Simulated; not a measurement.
# Ru2Sb4, PBE: a self-consistent calculation at fixed positions

Program: an electronic-structure code (development build), plane waves with its own PAW datasets. The cell is disordered. It was generated, and needn't be a real material.

## Input

Lengths are in Å, energies in eV and positions fractional. Keys for the starting density, mixing and convergence are left out.

```yaml
crystal:
  lattice:
    - [4.950376, -1.69237, 0.607883]
    - [-0.188831, 6.042536, 0.161034]
    - [0.456503, 0.126421, 4.880956]
  atoms:
    - { symbol: Ru, position: [0.942146, 0.756861, 0.976536] }
    - { symbol: Ru, position: [0.082449, 0.335116, 0.825421] }
    - { symbol: Sb, position: [0.20083, 0.122028, 0.313809] }
    - { symbol: Sb, position: [0.607183, 0.894177, 0.635809] }
    - { symbol: Sb, position: [0.3481, 0.632553, 0.222805] }
    - { symbol: Sb, position: [0.709862, 0.389218, 0.474365] }
kpoints:
  mp_grid: { grid: [4, 3, 4], shift: [0.5, 0.5, 0.5] }
magnetization:
  spin_polarized: false
scf:
  occupations: { method: fermi_dirac }
  lower_state_search: "off"
hamiltonian:
  pseudopotentials: { kind: paw }
  xc: pbe
basis:
  ecutwfc: 420
```

## Result

- Free energy: -37691.5248 eV per cell, -6281.9208 eV per atom (its zero depends on the PAW datasets)
- Energy extrapolated to zero smearing: -37691.4234 eV per cell
- Valence electrons: 92
- k-points at the start of the run: 24
- Spin: not polarised

Electrons near each atom are the smooth valence density's integral over a sphere (radii in Å: Ru 1.40, Sb 1.40). The spheres may overlap, only waves up to 11 Å⁻¹ are summed, and the values aren't ionic charges.

| Atom | Electrons |
|---|---|
| Ru 1 | 14.79 |
| Ru 2 | 14.79 |
| Sb 3 | 13.08 |
| Sb 4 | 13.05 |
| Sb 5 | 13.12 |
| Sb 6 | 13.04 |

Long-wave Fourier components of the smooth valence density, as its integral over the cell times exp(-iG·r), in electrons:

| h k l | d, Å | Re | Im |
|---|---|---|---|
| 0 1 0 | 5.625 | -5.58 | 2.17 |
| 1 0 0 | 4.812 | 8.01 | -3.90 |
| 0 0 1 | 4.772 | -3.19 | -2.01 |
| 1 -1 0 | 4.570 | 4.90 | 7.59 |
| 0 1 1 | 3.891 | -1.67 | 15.9 |
| 1 0 1 | 3.850 | 4.60 | -2.58 |
| 1 -1 1 | 3.501 | -5.61 | -5.48 |
| 0 1 -1 | 3.430 | -5.61 | 10.4 |
| 1 1 0 | 3.136 | -8.59 | -7.76 |
| 1 -1 -1 | 3.131 | 16.5 | 6.96 |
| 1 0 -1 | 3.061 | 31.9 | -15.5 |
| 1 -2 0 | 2.939 | 10.8 | 0.44 |
| 1 1 1 | 2.929 | -9.06 | -5.48 |
| 0 2 0 | 2.813 | -10.4 | 8.38 |

This state isn't known to be the ground state.
